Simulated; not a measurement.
# Ca4Ga4Pt4, PBE: a self-consistent calculation at fixed positions

Program: an electronic-structure code (development build), plane waves with its own PAW datasets. The cell matches entry 1527281 of the Crystallography Open Database, at 1.029 times its volume per atom.

## Input

Lengths are in Å, energies in eV and positions fractional. Keys for the starting density, mixing and convergence are left out.

```yaml
crystal:
  lattice:
    - [7.253044, 0.0, 0.0]
    - [0.0, 4.471566, 0.0]
    - [0.0, 0.0, 7.667994]
  atoms:
    - { symbol: Ca, position: [0.0088, 0.25, 0.6911] }
    - { symbol: Ca, position: [0.4912, 0.75, 0.1911] }
    - { symbol: Ca, position: [0.5088, 0.25, 0.8089] }
    - { symbol: Ca, position: [0.9912, 0.75, 0.3089] }
    - { symbol: Ga, position: [0.1704, 0.25, 0.0788] }
    - { symbol: Ga, position: [0.3296, 0.75, 0.5788] }
    - { symbol: Ga, position: [0.6704, 0.25, 0.4212] }
    - { symbol: Ga, position: [0.8296, 0.75, 0.9212] }
    - { symbol: Pt, position: [0.2983, 0.25, 0.4014] }
    - { symbol: Pt, position: [0.2017, 0.75, 0.9014] }
    - { symbol: Pt, position: [0.7983, 0.25, 0.0986] }
    - { symbol: Pt, position: [0.7017, 0.75, 0.5986] }
kpoints:
  mp_grid: { grid: [3, 4, 3], shift: [0.0, 0.5, 0.5] }
magnetization:
  spin_polarized: false
scf:
  occupations: { method: fermi_dirac }
  lower_state_search: "off"
hamiltonian:
  pseudopotentials: { kind: paw }
  xc: pbe
basis:
  ecutwfc: 420
```

## Result

- Free energy: -72502.5821 eV per cell, -6041.8818 eV per atom (its zero depends on the PAW datasets)
- Energy extrapolated to zero smearing: -72502.4580 eV per cell
- Valence electrons: 164
- k-points at the start of the run: 8
- Spin: not polarised

Electrons near each atom are the smooth valence density's integral over a sphere (radii in Å: Ca 1.40, Ga 1.40, Pt 1.40). The spheres may overlap, only waves up to 11 Å⁻¹ are summed, and the values aren't ionic charges.

| Atom | Electrons |
|---|---|
| Ca 1 | 8.50 |
| Ca 2 | 8.50 |
| Ca 3 | 8.50 |
| Ca 4 | 8.50 |
| Ga 5 | 12.08 |
| Ga 6 | 12.08 |
| Ga 7 | 12.08 |
| Ga 8 | 12.08 |
| Pt 9 | 17.00 |
| Pt 10 | 17.00 |
| Pt 11 | 17.00 |
| Pt 12 | 17.00 |

Long-wave Fourier components of the smooth valence density, as its integral over the cell times exp(-iG·r), in electrons:

| h k l | d, Å | Re | Im |
|---|---|---|---|
| 1 0 1 | 5.269 | 22.5 | 0.00 |
| 1 0 -1 | 5.269 | 22.5 | 0.00 |
| 0 1 1 | 3.863 | -24.9 | 0.00 |
| 0 1 -1 | 3.863 | 24.9 | 0.00 |
| 0 0 2 | 3.834 | 19.5 | 0.00 |
| 2 0 0 | 3.627 | -37.6 | 0.00 |
| 1 1 1 | 3.409 | 8.27 | 0.00 |
| 1 1 -1 | 3.409 | 8.27 | 0.00 |
| 1 -1 1 | 3.409 | -8.27 | 0.00 |
| 1 -1 -1 | 3.409 | -8.27 | 0.00 |
| 1 0 2 | 3.390 | 14.3 | 0.00 |
| 1 0 -2 | 3.390 | -14.3 | 0.00 |
| 2 0 1 | 3.278 | 2.84 | 0.00 |
| 2 0 -1 | 3.278 | -2.84 | 0.00 |

This state isn't known to be the ground state.
